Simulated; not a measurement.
# Al2B2O6, PBE: a self-consistent calculation at fixed positions

Program: an electronic-structure code (development build), plane waves with its own PAW datasets. The cell is strained, with displaced atoms. It was generated, and needn't be a real material.

## Input

Lengths are in Å, energies in eV and positions fractional. Keys for the starting density, mixing and convergence are left out.

```yaml
crystal:
  lattice:
    - [4.448227, -0.005909, 0.033079]
    - [-2.229231, 3.892487, -0.034136]
    - [-2.191867, 1.27861, 4.539306]
  atoms:
    - { symbol: Al, position: [0.972286, 0.986461, 0.986099] }
    - { symbol: Al, position: [0.511449, 0.488409, 0.501531] }
    - { symbol: B, position: [0.225958, 0.770272, 0.740033] }
    - { symbol: B, position: [0.755203, 0.24264, 0.232607] }
    - { symbol: O, position: [0.945224, 0.746684, 0.756953] }
    - { symbol: O, position: [0.235844, 0.428947, 0.7467] }
    - { symbol: O, position: [0.52484, 0.034897, 0.758906] }
    - { symbol: O, position: [0.078667, 0.264187, 0.22716] }
    - { symbol: O, position: [0.705829, 0.545214, 0.241738] }
    - { symbol: O, position: [0.496761, 0.966881, 0.257741] }
kpoints:
  mp_grid: { grid: [5, 5, 4], shift: [0.0, 0.0, 0.5] }
magnetization:
  spin_polarized: false
scf:
  occupations: { method: fermi_dirac }
  lower_state_search: "off"
hamiltonian:
  pseudopotentials: { kind: paw }
  xc: pbe
basis:
  ecutwfc: 420
```

## Result

- Free energy: -4800.7368 eV per cell, -480.0737 eV per atom (its zero depends on the PAW datasets)
- Energy extrapolated to zero smearing: -4800.7368 eV per cell
- Valence electrons: 48
- k-points at the start of the run: 50
- Spin: not polarised

Electrons near each atom are the smooth valence density's integral over a sphere (radii in Å: Al 1.40, B 1.15, O 0.95). The spheres may overlap, only waves up to 11 Å⁻¹ are summed, and the values aren't ionic charges.

| Atom | Electrons |
|---|---|
| Al 1 | 3.46 |
| Al 2 | 3.70 |
| B 3 | 6.04 |
| B 4 | 5.72 |
| O 5 | 6.14 |
| O 6 | 5.87 |
| O 7 | 6.10 |
| O 8 | 5.97 |
| O 9 | 5.94 |
| O 10 | 6.11 |

Long-wave Fourier components of the smooth valence density, as its integral over the cell times exp(-iG·r), in electrons:

| h k l | d, Å | Re | Im |
|---|---|---|---|
| 0 0 1 | 4.561 | 1.27 | 0.14 |
| 0 1 0 | 3.750 | 0.17 | -0.85 |
| 1 0 0 | 3.720 | -1.54 | 0.04 |
| 1 -1 -1 | 3.703 | -1.79 | 1.56 |
| 1 -1 0 | 3.391 | -3.25 | 0.66 |
| 0 1 1 | 3.368 | -5.72 | 0.14 |
| 1 0 -1 | 3.348 | -5.53 | -1.97 |
| 0 1 -1 | 2.580 | 5.46 | -1.09 |
| 1 0 1 | 2.570 | 6.68 | 2.21 |
| 1 -1 -2 | 2.540 | 2.44 | 0.72 |
| 0 0 2 | 2.281 | -23.0 | -0.65 |
| 1 -1 1 | 2.252 | 1.77 | -0.83 |
| 1 -2 -1 | 2.243 | -8.79 | 0.32 |
| 1 1 0 | 2.238 | -10.6 | 0.47 |

This state isn't known to be the ground state.
